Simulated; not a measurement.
# Sb2NdNi2, a composed functional: a self-consistent calculation at fixed positions

Program: an electronic-structure code (development build), plane waves with its own PAW datasets. The cell is a known structure type with other elements put in, then strained and with its atoms displaced. It was generated, and needn't be a real material.

## Input

Lengths are in Å, energies in eV and positions fractional. Keys for the starting density, mixing and convergence are left out.

```yaml
crystal:
  lattice:
    - [0.011118, 4.26928, -0.076527]
    - [4.376584, 0.011118, 0.064984]
    - [2.118919, 2.228442, -4.994844]
  atoms:
    - { symbol: Sb, position: [0.430283, 0.361161, 0.218172] }
    - { symbol: Sb, position: [0.595431, 0.555984, 0.767217] }
    - { symbol: Nd, position: [0.990716, 0.070361, 0.999321] }
    - { symbol: Ni, position: [0.709652, 0.278035, 0.504201] }
    - { symbol: Ni, position: [0.254766, 0.666263, 0.524901] }
kpoints:
  mp_grid: { grid: [5, 5, 4], shift: [0.5, 0.5, 0.5] }
magnetization:
  spin_polarized: false
scf:
  occupations: { method: fermi_dirac }
  lower_state_search: "off"
hamiltonian:
  pseudopotentials: { kind: paw }
  xc: { exchange: { rpbe: 0.28, rpw86: 0.72 }, correlation: pbe }
basis:
  ecutwfc: 420
```

## Result

- Free energy: -32141.0513 eV per cell, -6428.2103 eV per atom (its zero depends on the PAW datasets)
- Energy extrapolated to zero smearing: -32140.7625 eV per cell
- Valence electrons: 80
- k-points at the start of the run: 50
- Spin: not polarised

Electrons near each atom are the smooth valence density's integral over a sphere (radii in Å: Sb 1.40, Nd 1.40, Ni 1.38). The spheres may overlap, only waves up to 11 Å⁻¹ are summed, and the values aren't ionic charges.

| Atom | Electrons |
|---|---|
| Sb 1 | 13.73 |
| Sb 2 | 13.91 |
| Nd 3 | 11.73 |
| Ni 4 | 18.02 |
| Ni 5 | 17.88 |

Long-wave Fourier components of the smooth valence density, as its integral over the cell times exp(-iG·r), in electrons:

| h k l | d, Å | Re | Im |
|---|---|---|---|
| 0 0 1 | 4.985 | -18.2 | 3.17 |
| 0 1 0 | 4.051 | -19.7 | -10.4 |
| 1 0 1 | 3.975 | 1.59 | 1.16 |
| 0 1 1 | 3.963 | 2.24 | -7.59 |
| 1 0 0 | 3.873 | -14.1 | 1.53 |
| 1 1 1 | 3.064 | -3.70 | -3.96 |
| 1 -1 0 | 3.046 | -1.53 | -1.24 |
| 0 1 -1 | 2.686 | 22.1 | 1.81 |
| 1 0 2 | 2.669 | 9.50 | 1.01 |
| 1 -1 1 | 2.654 | 27.2 | -0.93 |
| 1 1 2 | 2.616 | 28.3 | 0.05 |
| 0 1 2 | 2.609 | 8.15 | 1.02 |
| 1 1 0 | 2.605 | 35.3 | 6.23 |
| 1 0 -1 | 2.578 | 12.6 | -0.01 |

This state isn't known to be the ground state.
